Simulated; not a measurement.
# Cr2O2Cl2, r2SCAN: a self-consistent calculation at fixed positions

Program: an electronic-structure code (development build), plane waves with its own PAW datasets. The cell is a known structure type with other elements put in, then strained and with its atoms displaced. It was generated, and needn't be a real material.

## Input

Lengths are in Å, energies in eV and positions fractional. Keys for the starting density, mixing and convergence are left out.

```yaml
crystal:
  lattice:
    - [3.718216, -0.083212, 0.009489]
    - [-0.06962, 2.956593, 0.037232]
    - [0.020536, 0.096306, 7.905232]
  atoms:
    - { symbol: Cr, position: [0.283155, 0.271419, 0.103923], spin: 3.0 }
    - { symbol: Cr, position: [0.767452, 0.716964, 0.904825], spin: -3.0 }
    - { symbol: O, position: [0.22185, 0.822354, 0.981804] }
    - { symbol: O, position: [0.7367, 0.25409, 0.058734] }
    - { symbol: Cl, position: [0.256145, 0.755347, 0.337445] }
    - { symbol: Cl, position: [0.767766, 0.304939, 0.680901] }
kpoints:
  mp_grid: { grid: [5, 6, 3], shift: [0.0, 0.0, 0.0] }
magnetization:
  spin_polarized: true
scf:
  occupations: { method: tetrahedron }
hamiltonian:
  pseudopotentials: { kind: paw }
  xc: r2scan
basis:
  ecutwfc: 500
```

## Result

- Free energy: -10073.7183 eV per cell, -1678.9531 eV per atom (its zero depends on the PAW datasets)
- Valence electrons: 54
- k-points at the start of the run: 46
- Spin: collinear
- Total spin moment of the cell: about 0.0 μB

Electrons near each atom are the smooth valence density's integral over a sphere (radii in Å: Cr 1.40, O 0.95, Cl 1.28). The spheres may overlap, only waves up to 11 Å⁻¹ are summed, and the values aren't ionic charges. The spin moments are the program's own, from other spheres that don't overlap.

| Atom | Electrons | Spin moment, μB |
|---|---|---|
| Cr 1 | 15.32 | 1.97 |
| Cr 2 | 14.50 | -2.12 |
| O 3 | 6.04 | 0.02 |
| O 4 | 5.98 | 0.01 |
| Cl 5 | 6.30 | 0.03 |
| Cl 6 | 6.33 | -0.03 |

Long-wave Fourier components of the smooth valence density, as its integral over the cell times exp(-iG·r), in electrons:

| h k l | d, Å | Re | Im |
|---|---|---|---|
| 0 0 1 | 7.903 | 26.1 | -1.71 |
| 0 0 2 | 3.952 | 10.2 | -1.99 |
| 1 0 0 | 3.715 | -0.23 | 0.20 |
| 1 0 1 | 3.370 | -16.7 | 3.32 |
| 1 0 -1 | 3.354 | 15.9 | -2.00 |
| 0 1 0 | 2.954 | -2.36 | -0.38 |
| 0 1 1 | 2.790 | -7.11 | -1.53 |
| 0 1 -1 | 2.744 | 6.47 | 0.68 |
| 1 0 2 | 2.715 | -7.58 | 2.13 |
| 1 0 -2 | 2.699 | 7.87 | -3.24 |
| 0 0 3 | 2.634 | 6.28 | -2.87 |
| 0 1 2 | 2.395 | -20.6 | 2.29 |
| 1 -1 0 | 2.366 | 4.03 | -6.26 |
| 0 1 -2 | 2.338 | 22.3 | 1.00 |

This state isn't known to be the ground state.
